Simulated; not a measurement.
# F9Rb3Ca3, PBE: a self-consistent calculation at fixed positions

Program: an electronic-structure code (development build), plane waves with its own PAW datasets. The cell is a slab in vacuum. It was generated, and needn't be a real material.

## Input

Lengths are in Å, energies in eV and positions fractional. Keys for the starting density, mixing and convergence are left out.

```yaml
crystal:
  lattice:
    - [4.444191, 0.0, 0.0]
    - [-0.131636, -4.343729, 0.0]
    - [0.0, 0.0, 28.10761403]
  atoms:
    - { symbol: F, position: [0.49534, 0.975948, 0.30240916] }
    - { symbol: F, position: [0.51711, 0.964816, 0.45880763] }
    - { symbol: F, position: [0.518734, 0.0351, 0.61566019] }
    - { symbol: F, position: [0.953651, 0.493325, 0.30620011] }
    - { symbol: F, position: [0.977759, 0.503134, 0.4596914] }
    - { symbol: F, position: [0.032479, 0.537216, 0.6208023] }
    - { symbol: F, position: [0.534559, 0.553791, 0.37988548] }
    - { symbol: F, position: [0.520563, 0.512118, 0.5376647] }
    - { symbol: F, position: [0.487302, 0.507984, 0.69011248] }
    - { symbol: Rb, position: [0.011096, 0.03095, 0.38640391] }
    - { symbol: Rb, position: [0.99676, 0.9693, 0.54300353] }
    - { symbol: Rb, position: [0.973824, 0.015663, 0.69759084] }
    - { symbol: Ca, position: [0.496871, 0.484597, 0.30302521] }
    - { symbol: Ca, position: [0.531744, 0.545216, 0.45563791] }
    - { symbol: Ca, position: [0.450473, 0.50608, 0.61621263] }
kpoints:
  mp_grid: { grid: [4, 4, 1], shift: [0.5, 0.5, 0.0] }
magnetization:
  spin_polarized: false
scf:
  occupations: { method: cold, width: 0.16 }
  lower_state_search: "off"
hamiltonian:
  pseudopotentials: { kind: paw }
  xc: pbe
efield:
  axis: 3
  dipole_correction: true
  amplitude: -0.262
basis:
  ecutwfc: 420
```

## Result

- Free energy: -22551.2238 eV per cell, -1503.4149 eV per atom (its zero depends on the PAW datasets)
- Energy extrapolated to zero smearing: -22551.2238 eV per cell
- Valence electrons: 120
- k-points at the start of the run: 8
- Spin: not polarised

Electrons near each atom are the smooth valence density's integral over a sphere (radii in Å: F 0.96, Rb 1.40, Ca 1.40). The spheres may overlap, only waves up to 11 Å⁻¹ are summed, and the values aren't ionic charges.

| Atom | Electrons |
|---|---|
| F 1 | 6.72 |
| F 2 | 6.79 |
| F 3 | 6.73 |
| F 4 | 6.72 |
| F 5 | 6.74 |
| F 6 | 6.77 |
| F 7 | 6.74 |
| F 8 | 6.71 |
| F 9 | 6.70 |
| Rb 10 | 7.46 |
| Rb 11 | 7.46 |
| Rb 12 | 7.43 |
| Ca 13 | 8.77 |
| Ca 14 | 9.30 |
| Ca 15 | 9.21 |

Long-wave Fourier components of the smooth valence density, as the integral over the cell of the density times exp(-iG·r), in electrons:

| h k l | d, Å | Re | Im |
|---|---|---|---|
| 0 0 1 | 28.108 | -81.3 | -4.40 |
| 0 0 2 | 14.054 | 7.55 | 1.00 |
| 0 0 3 | 9.369 | 28.3 | 4.99 |
| 0 0 4 | 7.027 | -10.3 | -1.63 |
| 0 0 5 | 5.622 | -14.1 | -12.2 |
| 0 0 6 | 4.685 | 6.58 | 22.8 |
| 1 0 0 | 4.442 | -22.8 | 4.20 |
| 1 0 1 | 4.388 | 19.6 | 1.31 |
| 1 0 -1 | 4.388 | 11.4 | -7.66 |
| 0 1 0 | 4.344 | -22.7 | 6.28 |
| 0 1 1 | 4.293 | 16.8 | -2.31 |
| 0 1 -1 | 4.293 | 14.3 | -9.32 |
| 1 0 2 | 4.236 | -6.72 | 0.74 |
| 1 0 -2 | 4.236 | 4.29 | 2.63 |

This state isn't known to be the ground state.
